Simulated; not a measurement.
# Mn12Th, PBE: a self-consistent calculation at fixed positions

Program: an electronic-structure code (development build), plane waves with its own PAW datasets. The cell is strained, with displaced atoms. It was generated, and needn't be a real material.

## Input

Lengths are in Å, energies in eV and positions fractional. Keys for the starting density, mixing and convergence are left out.

```yaml
crystal:
  lattice:
    - [-0.055391, -0.019879, 4.972808]
    - [4.333898, -4.506852, 2.455053]
    - [4.330584, 4.448146, -2.552855]
  atoms:
    - { symbol: Mn, position: [0.507197, 0.767344, 0.789157] }
    - { symbol: Mn, position: [0.275318, 0.212806, 0.77573] }
    - { symbol: Mn, position: [0.486077, 0.217851, 0.20703] }
    - { symbol: Mn, position: [0.737318, 0.769633, 0.209607] }
    - { symbol: Th, position: [0.995076, 0.995914, 0.010511] }
    - { symbol: Mn, position: [0.506819, 0.995936, 0.50301] }
    - { symbol: Mn, position: [0.502197, 0.481475, 0.997625] }
    - { symbol: Mn, position: [0.003169, 0.005121, 0.497685] }
    - { symbol: Mn, position: [0.019813, 0.499459, 0.022781] }
    - { symbol: Mn, position: [0.987332, 0.355799, 0.355046] }
    - { symbol: Mn, position: [0.36613, 0.65414, 0.349209] }
    - { symbol: Mn, position: [0.002724, 0.636005, 0.627402] }
    - { symbol: Mn, position: [0.624944, 0.355081, 0.637275] }
kpoints:
  mp_grid: { grid: [4, 3, 3], shift: [0.0, 0.0, 0.0] }
magnetization:
  spin_polarized: false
scf:
  occupations: { method: tetrahedron }
  lower_state_search: "off"
hamiltonian:
  pseudopotentials: { kind: paw }
  xc: pbe
basis:
  ecutwfc: 420
```

## Result

- Free energy: -60015.0292 eV per cell, -4616.5407 eV per atom (its zero depends on the PAW datasets)
- Valence electrons: 192
- k-points at the start of the run: 19
- Spin: not polarised

Electrons near each atom are the smooth valence density's integral over a sphere (radii in Å: Mn 1.40, Th 1.40). The spheres may overlap, only waves up to 11 Å⁻¹ are summed, and the values aren't ionic charges.

| Atom | Electrons |
|---|---|
| Mn 1 | 14.53 |
| Mn 2 | 14.63 |
| Mn 3 | 14.63 |
| Mn 4 | 14.68 |
| Th 5 | 8.57 |
| Mn 6 | 14.69 |
| Mn 7 | 14.79 |
| Mn 8 | 14.73 |
| Mn 9 | 14.80 |
| Mn 10 | 14.49 |
| Mn 11 | 14.47 |
| Mn 12 | 14.38 |
| Mn 13 | 14.36 |

Long-wave Fourier components of the smooth valence density, as its integral over the cell times exp(-iG·r), in electrons:

| h k l | d, Å | Re | Im |
|---|---|---|---|
| 0 1 0 | 6.261 | -15.3 | -1.01 |
| 0 0 1 | 6.178 | -13.2 | -3.65 |
| 0 1 -1 | 4.467 | -23.0 | -2.04 |
| 1 1 -1 | 4.359 | -12.6 | 1.92 |
| 1 0 -1 | 4.354 | -15.1 | 3.53 |
| 0 1 1 | 4.331 | -20.0 | 1.16 |
| 1 0 0 | 4.329 | -13.4 | -0.99 |
| 1 1 0 | 4.271 | -13.7 | 1.10 |
| 0 2 0 | 3.131 | -4.12 | -1.33 |
| 1 1 -2 | 3.119 | -5.88 | -1.56 |
| 1 -1 0 | 3.118 | 4.31 | -1.34 |
| 1 2 -1 | 3.108 | 0.40 | 0.53 |
| 1 -1 -1 | 3.103 | 5.51 | -2.48 |
| 1 0 -2 | 3.093 | 3.38 | 3.94 |

This state isn't known to be the ground state.
